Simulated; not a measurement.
# As4Zn2Gd2, r2SCAN: a self-consistent calculation at fixed positions

Program: an electronic-structure code (development build), plane waves with its own PAW datasets. The cell is a known structure type with other elements put in, then strained and with its atoms displaced. It was generated, and needn't be a real material.

## Input

Lengths are in Å, energies in eV and positions fractional. Keys for the starting density, mixing and convergence are left out.

```yaml
crystal:
  lattice:
    - [3.968424, -0.056119, 0.008627]
    - [-0.056119, 3.987112, -0.002185]
    - [0.02189, -0.005544, 9.957042]
  atoms:
    - { symbol: As, position: [0.298094, 0.250824, 0.642655] }
    - { symbol: As, position: [0.676764, 0.721479, 0.352865] }
    - { symbol: Zn, position: [0.710439, 0.233489, 0.516779] }
    - { symbol: Zn, position: [0.235419, 0.753999, 0.544557] }
    - { symbol: Gd, position: [0.25582, 0.274803, 0.202936] }
    - { symbol: Gd, position: [0.702583, 0.737896, 0.733227] }
    - { symbol: As, position: [0.749989, 0.230094, 0.987602] }
    - { symbol: As, position: [0.173879, 0.74116, 0.015491] }
kpoints:
  mp_grid: { grid: [5, 5, 2], shift: [0.0, 0.0, 0.5] }
magnetization:
  spin_polarized: false
scf:
  occupations: { method: fermi_dirac }
  lower_state_search: standard
hamiltonian:
  pseudopotentials: { kind: paw }
  xc: r2scan
basis:
  ecutwfc: 500
```

## Result

- Free energy: -44789.3818 eV per cell, -5598.6727 eV per atom (its zero depends on the PAW datasets)
- Energy extrapolated to zero smearing: -44789.3047 eV per cell
- Valence electrons: 120
- k-points at the start of the run: 25
- Spin: not polarised

Electrons near each atom are the smooth valence density's integral over a sphere (radii in Å: As 1.40, Zn 1.40, Gd 1.40). The spheres may overlap, only waves up to 11 Å⁻¹ are summed, and the values aren't ionic charges.

| Atom | Electrons |
|---|---|
| As 1 | 14.94 |
| As 2 | 14.21 |
| Zn 3 | 11.85 |
| Zn 4 | 11.86 |
| Gd 5 | 15.96 |
| Gd 6 | 16.06 |
| As 7 | 14.08 |
| As 8 | 14.13 |

Long-wave Fourier components of the smooth valence density, as its integral over the cell times exp(-iG·r), in electrons:

| h k l | d, Å | Re | Im |
|---|---|---|---|
| 0 0 1 | 9.957 | -8.32 | 4.50 |
| 0 0 2 | 4.979 | 11.7 | -19.3 |
| 0 1 0 | 3.986 | -3.11 | 0.08 |
| 1 0 0 | 3.967 | -9.16 | -0.21 |
| 0 1 -1 | 3.702 | 5.91 | -7.06 |
| 0 1 1 | 3.699 | -5.09 | -1.39 |
| 1 0 1 | 3.691 | 5.11 | -5.33 |
| 1 0 -1 | 3.680 | 19.1 | -0.73 |
| 0 0 3 | 3.319 | 20.7 | 5.91 |
| 0 1 -2 | 3.113 | 21.7 | -2.70 |
| 0 1 2 | 3.110 | -12.7 | -3.89 |
| 1 0 2 | 3.109 | -20.0 | -0.78 |
| 1 0 -2 | 3.096 | 37.1 | 1.94 |
| 1 -1 0 | 2.852 | 3.73 | -1.69 |

This state isn't known to be the ground state.
